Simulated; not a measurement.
# Ca2Sn2Si2O10, r2SCAN: a self-consistent calculation at fixed positions

Program: an electronic-structure code (development build), plane waves with its own PAW datasets. The cell matches entry 9006651 of the Crystallography Open Database, at 1.029 times its volume per atom.

## Input

Lengths are in Å, energies in eV and positions fractional. Keys for the starting density, mixing and convergence are left out.

```yaml
crystal:
  lattice:
    - [-7.22512508, 0.0, 0.0]
    - [-1.33420476, -4.48036509, 3.08610576]
    - [-1.33420476, 4.48036509, 3.08610576]
  atoms:
    - { symbol: Ca, position: [0.75, 0.83732, 0.16268] }
    - { symbol: Ca, position: [0.25, 0.16268, 0.83732] }
    - { symbol: Sn, position: [0.5, 0.5, 0.5] }
    - { symbol: Sn, position: [0.0, 0.5, 0.5] }
    - { symbol: Si, position: [0.25, 0.8181, 0.1819] }
    - { symbol: Si, position: [0.75, 0.1819, 0.8181] }
    - { symbol: O, position: [0.25, 0.4131, 0.5869] }
    - { symbol: O, position: [0.75, 0.5869, 0.4131] }
    - { symbol: O, position: [0.0868, 0.1073, 0.2429] }
    - { symbol: O, position: [0.4132, 0.7571, 0.8927] }
    - { symbol: O, position: [0.9132, 0.8927, 0.7571] }
    - { symbol: O, position: [0.5868, 0.2429, 0.1073] }
    - { symbol: O, position: [0.6282, 0.16875, 0.59325] }
    - { symbol: O, position: [0.8718, 0.40675, 0.83125] }
    - { symbol: O, position: [0.3718, 0.83125, 0.40675] }
    - { symbol: O, position: [0.1282, 0.59325, 0.16875] }
kpoints:
  mp_grid: { grid: [3, 4, 4], shift: [0.5, 0.0, 0.0] }
magnetization:
  spin_polarized: false
scf:
  occupations: { method: fermi_dirac }
  lower_state_search: "off"
hamiltonian:
  pseudopotentials: { kind: paw }
  xc: r2scan
basis:
  ecutwfc: 500
```

## Result

- Free energy: -22702.3842 eV per cell, -1418.8990 eV per atom (its zero depends on the PAW datasets)
- Energy extrapolated to zero smearing: -22702.3842 eV per cell
- Valence electrons: 116
- k-points at the start of the run: 17
- Spin: not polarised

Electrons near each atom are the smooth valence density's integral over a sphere (radii in Å: Ca 1.40, Sn 1.40, Si 1.40, O 0.95). The spheres may overlap, only waves up to 11 Å⁻¹ are summed, and the values aren't ionic charges.

| Atom | Electrons |
|---|---|
| Ca 1 | 8.49 |
| Ca 2 | 8.49 |
| Sn 3 | 12.68 |
| Sn 4 | 12.68 |
| Si 5 | 6.52 |
| Si 6 | 6.52 |
| O 7 | 5.84 |
| O 8 | 5.84 |
| O 9 | 5.86 |
| O 10 | 5.86 |
| O 11 | 5.86 |
| O 12 | 5.86 |
| O 13 | 5.84 |
| O 14 | 5.84 |
| O 15 | 5.84 |
| O 16 | 5.84 |

Long-wave Fourier components of the smooth valence density, as its integral over the cell times exp(-iG·r), in electrons:

| h k l | d, Å | Re | Im |
|---|---|---|---|
| 0 0 1 | 5.083 | -16.1 | 0.00 |
| 0 1 0 | 5.083 | -16.1 | 0.00 |
| 1 0 1 | 4.877 | 4.43 | 0.00 |
| 1 1 0 | 4.877 | -4.43 | 0.00 |
| 0 1 -1 | 4.480 | 11.5 | 0.00 |
| 1 1 -1 | 3.712 | 0.93 | 0.00 |
| 1 -1 1 | 3.712 | -0.93 | 0.00 |
| 1 0 -1 | 3.517 | 1.38 | 0.00 |
| 1 -1 0 | 3.517 | -1.38 | 0.00 |
| 2 0 1 | 3.317 | -29.4 | 0.00 |
| 2 1 0 | 3.317 | -29.4 | 0.00 |
| 2 0 0 | 3.316 | 1.14 | 0.00 |
| 0 1 1 | 3.086 | 29.5 | 0.00 |
| 2 1 1 | 2.906 | -5.93 | 0.00 |

This state isn't known to be the ground state.
